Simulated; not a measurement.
# La2Zr2Al2, r2SCAN with spin-orbit coupling: a self-consistent calculation at fixed positions

Program: an electronic-structure code (development build), plane waves with its own PAW datasets. The cell is a known structure type with other elements put in, then strained and with its atoms displaced. It was generated, and needn't be a real material.

## Input

Lengths are in Å, energies in eV and positions fractional. Keys for the starting density, mixing and convergence are left out.

```yaml
crystal:
  lattice:
    - [-0.032685, 4.457789, 0.069802]
    - [4.387005, -0.032685, 0.017049]
    - [2.148008, 2.0932, -7.653697]
  atoms:
    - { symbol: La, position: [0.02642, 0.99931, 0.997528] }
    - { symbol: La, position: [0.744189, 0.227556, 0.505796] }
    - { symbol: Zr, position: [0.441346, 0.446592, 0.167043] }
    - { symbol: Zr, position: [0.178455, 0.666051, 0.662609] }
    - { symbol: Al, position: [0.606849, 0.612634, 0.826338] }
    - { symbol: Al, position: [0.34762, 0.8153, 0.349238] }
kpoints:
  mp_grid: { grid: [4, 4, 3], shift: [0.5, 0.0, 0.0] }
magnetization:
  noncollinear: true
  spin_orbit: true
scf:
  occupations: { method: cold, width: 0.0182 }
hamiltonian:
  pseudopotentials: { kind: paw_fr }
  xc: r2scan
basis:
  ecutwfc: 500
```

## Result

- Free energy: -21960.1036 eV per cell, -3660.0173 eV per atom (its zero depends on the PAW datasets)
- Energy extrapolated to zero smearing: -21960.1035 eV per cell
- Valence electrons: 52
- k-points at the start of the run: 24
- Spin: spinor wavefunctions, with every site's spin moment under 0.01 μB

Electrons near each atom are the smooth valence density's integral over a sphere (radii in Å: La 1.40, Zr 1.40, Al 1.40). The spheres may overlap, only waves up to 11 Å⁻¹ are summed, and the values aren't ionic charges.

| Atom | Electrons |
|---|---|
| La 1 | 8.23 |
| La 2 | 8.26 |
| Zr 3 | 10.16 |
| Zr 4 | 10.30 |
| Al 5 | 2.44 |
| Al 6 | 2.53 |

Long-wave Fourier components of the smooth valence density, as its integral over the cell times exp(-iG·r), in electrons:

| h k l | d, Å | Re | Im |
|---|---|---|---|
| 0 0 1 | 7.694 | -0.56 | 0.52 |
| 1 0 0 | 4.316 | 0.05 | -5.32 |
| 1 0 1 | 4.245 | 2.62 | 5.47 |
| 0 1 0 | 4.227 | -5.08 | 0.40 |
| 0 1 1 | 4.210 | -4.92 | 2.84 |
| 0 0 2 | 3.847 | 3.04 | -11.4 |
| 1 0 -1 | 3.417 | -1.57 | -10.8 |
| 0 1 -1 | 3.347 | 8.65 | -1.48 |
| 0 1 2 | 3.321 | 11.9 | 1.53 |
| 1 0 2 | 3.313 | -0.06 | 9.58 |
| 1 -1 0 | 3.150 | -0.07 | 0.61 |
| 1 1 1 | 3.103 | -0.43 | -3.13 |
| 1 -1 -1 | 2.932 | 13.9 | 7.78 |
| 1 1 0 | 2.905 | 15.1 | 7.47 |

This state isn't known to be the ground state.
